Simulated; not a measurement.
# Al4Sr4O2, r2SCANh: a self-consistent calculation at fixed positions

Program: an electronic-structure code (development build), plane waves with its own PAW datasets. The cell is a known structure type with other elements put in, at an estimated volume. It was generated, and needn't be a real material.

## Input

Lengths are in Å, energies in eV and positions fractional. Keys for the starting density, mixing and convergence are left out.

```yaml
crystal:
  lattice:
    - [0.0, 0.0, 5.662829]
    - [6.482762, 0.0, 0.0]
    - [3.241381, 5.665191, -2.831415]
  atoms:
    - { symbol: Al, position: [0.84922, 0.29914, 0.69844] }
    - { symbol: Al, position: [0.15078, 0.70086, 0.30156] }
    - { symbol: Al, position: [0.65078, 0.99758, 0.30156] }
    - { symbol: Al, position: [0.34922, 0.00242, 0.69844] }
    - { symbol: Sr, position: [0.59013, 0.58214, 0.18026] }
    - { symbol: Sr, position: [0.40987, 0.41786, 0.81974] }
    - { symbol: Sr, position: [0.90987, 0.7624, 0.81974] }
    - { symbol: Sr, position: [0.09013, 0.2376, 0.18026] }
    - { symbol: O, position: [0.25, 0.5, 0.0] }
    - { symbol: O, position: [0.75, 0.5, 0.0] }
kpoints:
  mp_grid: { grid: [2, 2, 2], shift: [0, 0, 0] }
magnetization:
  spin_polarized: false
scf:
  occupations: { method: cold, width: 0.1859 }
hamiltonian:
  pseudopotentials: { kind: paw }
  xc: r2scanh
basis:
  ecutwfc: 500
```

## Result

The hybrid ran on the mesh above. Its free energy and density were then corrected to a 4×3×3 mesh, by adding the change that an r2SCAN run showed between the two meshes.

- Free energy: -17514.5393 eV per cell, -1751.4539 eV per atom (its zero depends on the PAW datasets)
- Valence electrons: 64
- k-points at the start of the run: 5
- Spin: not polarised

Electrons near each atom are the smooth valence density's integral over a sphere (radii in Å: Al 1.40, Sr 1.40, O 0.95). The spheres may overlap, only waves up to 11 Å⁻¹ are summed, and the values aren't ionic charges.

| Atom | Electrons |
|---|---|
| Al 1 | 1.83 |
| Al 2 | 1.83 |
| Al 3 | 1.83 |
| Al 4 | 1.83 |
| Sr 5 | 8.60 |
| Sr 6 | 8.60 |
| Sr 7 | 8.60 |
| Sr 8 | 8.60 |
| O 9 | 5.96 |
| O 10 | 5.96 |

Long-wave Fourier components of the smooth valence density, as its integral over the cell times exp(-iG·r), in electrons:

| h k l | d, Å | Re | Im |
|---|---|---|---|
| 0 0 1 | 5.665 | 22.0 | 0.00 |
| 0 1 0 | 5.627 | -20.8 | 0.00 |
| 0 1 1 | 5.627 | -20.8 | 0.00 |
| 1 1 1 | 3.407 | -14.9 | 0.00 |
| 1 1 -1 | 3.407 | 14.9 | 0.00 |
| 1 -1 0 | 3.407 | 14.9 | 0.00 |
| 1 -1 -2 | 3.407 | -14.9 | 0.00 |
| 0 1 2 | 3.263 | -9.85 | 0.00 |
| 0 1 -1 | 3.263 | -9.85 | 0.00 |
| 0 2 1 | 3.241 | -2.38 | 0.00 |
| 0 0 2 | 2.833 | -3.05 | 0.00 |
| 2 0 -1 | 2.831 | 9.69 | 0.00 |
| 0 2 0 | 2.813 | 5.02 | 0.00 |
| 0 2 2 | 2.813 | 5.02 | 0.00 |

This state isn't known to be the ground state.
